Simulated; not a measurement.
# Y2Si2C7, LDA: a self-consistent calculation at fixed positions

Program: an electronic-structure code (development build), plane waves with its own PAW datasets. The cell is a known structure type with other elements put in, at an estimated volume. It was generated, and needn't be a real material.

## Input

Lengths are in Å, energies in eV and positions fractional. Keys for the starting density, mixing and convergence are left out.

```yaml
crystal:
  lattice:
    - [3.404715, 4.441084, 0.0]
    - [3.404715, -4.441084, 0.0]
    - [0.9506, 0.0, -4.578183]
  atoms:
    - { symbol: "Y", position: [0.30621, 0.69379, 0.0] }
    - { symbol: "Y", position: [0.69379, 0.30621, 0.0] }
    - { symbol: Si, position: [0.21759, 0.21759, 0.5868] }
    - { symbol: Si, position: [0.78241, 0.78241, 0.4132] }
    - { symbol: C, position: [0.0, 0.0, 0.5] }
    - { symbol: C, position: [0.3794, 0.3794, 0.2847] }
    - { symbol: C, position: [0.6206, 0.6206, 0.7153] }
    - { symbol: C, position: [0.38491, 0.08649, 0.7774] }
    - { symbol: C, position: [0.91351, 0.61509, 0.2226] }
    - { symbol: C, position: [0.61509, 0.91351, 0.2226] }
    - { symbol: C, position: [0.08649, 0.38491, 0.7774] }
kpoints:
  mp_grid: { grid: [4, 4, 4], shift: [0.0, 0.0, 0.0] }
magnetization:
  spin_polarized: false
scf:
  occupations: { method: fermi_dirac, width: 0.0734 }
  lower_state_search: "off"
hamiltonian:
  pseudopotentials: { kind: paw }
  xc: lda
basis:
  ecutwfc: 420
```

## Result

- Free energy: -10383.7704 eV per cell, -943.9791 eV per atom (its zero depends on the PAW datasets)
- Energy extrapolated to zero smearing: -10383.7155 eV per cell
- Valence electrons: 58
- k-points at the start of the run: 24
- Spin: not polarised

Electrons near each atom are the smooth valence density's integral over a sphere (radii in Å: Y 1.40, Si 1.40, C 1.06). The spheres may overlap, only waves up to 11 Å⁻¹ are summed, and the values aren't ionic charges.

| Atom | Electrons |
|---|---|
| Y 1 | 9.54 |
| Y 2 | 9.54 |
| Si 3 | 6.72 |
| Si 4 | 6.72 |
| C 5 | 4.02 |
| C 6 | 3.85 |
| C 7 | 3.85 |
| C 8 | 3.83 |
| C 9 | 3.83 |
| C 10 | 3.83 |
| C 11 | 3.83 |

Long-wave Fourier components of the smooth valence density, as its integral over the cell times exp(-iG·r), in electrons:

| h k l | d, Å | Re | Im |
|---|---|---|---|
| 0 1 0 | 5.332 | -5.59 | 0.00 |
| 1 0 0 | 5.332 | -5.59 | 0.00 |
| 0 0 1 | 4.578 | 9.13 | 0.00 |
| 1 -1 0 | 4.441 | -1.27 | 0.00 |
| 0 1 1 | 3.792 | -2.52 | 0.00 |
| 1 0 1 | 3.792 | -2.52 | 0.00 |
| 1 1 0 | 3.334 | 1.69 | 0.00 |
| 0 1 -1 | 3.224 | -10.1 | 0.00 |
| 1 0 -1 | 3.224 | -10.1 | 0.00 |
| 1 -1 1 | 3.188 | -15.2 | 0.00 |
| 1 -1 -1 | 3.188 | -15.2 | 0.00 |
| 1 1 1 | 3.001 | 15.3 | 0.00 |
| 1 -2 0 | 2.706 | 6.95 | 0.00 |
| 2 -1 0 | 2.706 | 6.95 | 0.00 |

This state isn't known to be the ground state.
